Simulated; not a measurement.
# Sn8Li2Rh2, a composed functional: a self-consistent calculation at fixed positions

Program: an electronic-structure code (development build), plane waves with its own PAW datasets. The cell is a crystal's, with a point defect. It was generated, and needn't be a real material.

## Input

Lengths are in Å, energies in eV and positions fractional. Keys for the starting density, mixing and convergence are left out.

```yaml
crystal:
  lattice:
    - [0.07714, 6.727535, 0.13236]
    - [6.624707, 0.07714, -0.116903]
    - [3.45176, 3.288167, -5.603117]
  atoms:
    - { symbol: Sn, position: [0.022578, 0.005543, 0.95241] }
    - { symbol: Li, position: [0.487774, 0.505195, 0.978162] }
    - { symbol: Rh, position: [0.253234, 0.301047, 0.462492] }
    - { symbol: Rh, position: [0.763394, 0.742124, 0.530002] }
    - { symbol: Sn, position: [0.725071, 0.52636, 0.226584] }
    - { symbol: Sn, position: [0.570625, 0.068024, 0.206073] }
    - { symbol: Sn, position: [0.034283, 0.193992, 0.265639] }
    - { symbol: Sn, position: [0.214238, 0.720843, 0.234458] }
    - { symbol: Sn, position: [0.800684, 0.269952, 0.723666] }
    - { symbol: Sn, position: [0.940606, 0.81181, 0.740652] }
    - { symbol: Li, position: [0.491341, 0.973192, 0.716304] }
    - { symbol: Sn, position: [0.322809, 0.450779, 0.704684] }
kpoints:
  mp_grid: { grid: [3, 3, 3], shift: [0.0, 0.0, 0.5] }
magnetization:
  spin_polarized: false
scf:
  occupations: { method: gaussian, width: 0.018 }
  lower_state_search: "off"
hamiltonian:
  pseudopotentials: { kind: paw }
  xc: { exchange: r2scan, correlation: pbe }
basis:
  ecutwfc: 500
```

## Result

- Free energy: -61545.1624 eV per cell, -5128.7635 eV per atom (its zero depends on the PAW datasets)
- Energy extrapolated to zero smearing: -61545.1619 eV per cell
- Valence electrons: 152
- k-points at the start of the run: 14
- Spin: not polarised

Electrons near each atom are the smooth valence density's integral over a sphere (radii in Å: Sn 1.40, Li 1.40, Rh 1.40). The spheres may overlap, only waves up to 11 Å⁻¹ are summed, and the values aren't ionic charges.

| Atom | Electrons |
|---|---|
| Sn 1 | 12.53 |
| Li 2 | 2.94 |
| Rh 3 | 16.46 |
| Rh 4 | 16.32 |
| Sn 5 | 12.28 |
| Sn 6 | 12.24 |
| Sn 7 | 12.26 |
| Sn 8 | 12.30 |
| Sn 9 | 12.40 |
| Sn 10 | 12.43 |
| Li 11 | 2.66 |
| Sn 12 | 12.26 |

Long-wave Fourier components of the smooth valence density, as its integral over the cell times exp(-iG·r), in electrons:

| h k l | d, Å | Re | Im |
|---|---|---|---|
| 1 0 0 | 5.871 | 18.7 | 5.59 |
| 0 1 1 | 5.793 | 12.7 | 0.15 |
| 1 0 1 | 5.664 | -4.01 | 9.70 |
| 0 1 0 | 5.612 | -0.98 | -5.85 |
| 0 0 1 | 5.605 | -16.9 | -6.07 |
| 1 1 1 | 4.775 | 12.7 | 1.16 |
| 1 -1 0 | 4.661 | 29.8 | 2.27 |
| 1 -1 -1 | 3.682 | -15.0 | -21.5 |
| 1 1 0 | 3.639 | -0.84 | 9.51 |
| 1 1 2 | 3.630 | -16.9 | 2.34 |
| 1 -1 1 | 3.493 | -17.4 | 7.80 |
| 2 0 1 | 3.361 | -1.10 | -7.72 |
| 1 0 -1 | 3.324 | 9.78 | -5.46 |
| 0 2 1 | 3.310 | 3.06 | -12.8 |

This state isn't known to be the ground state.
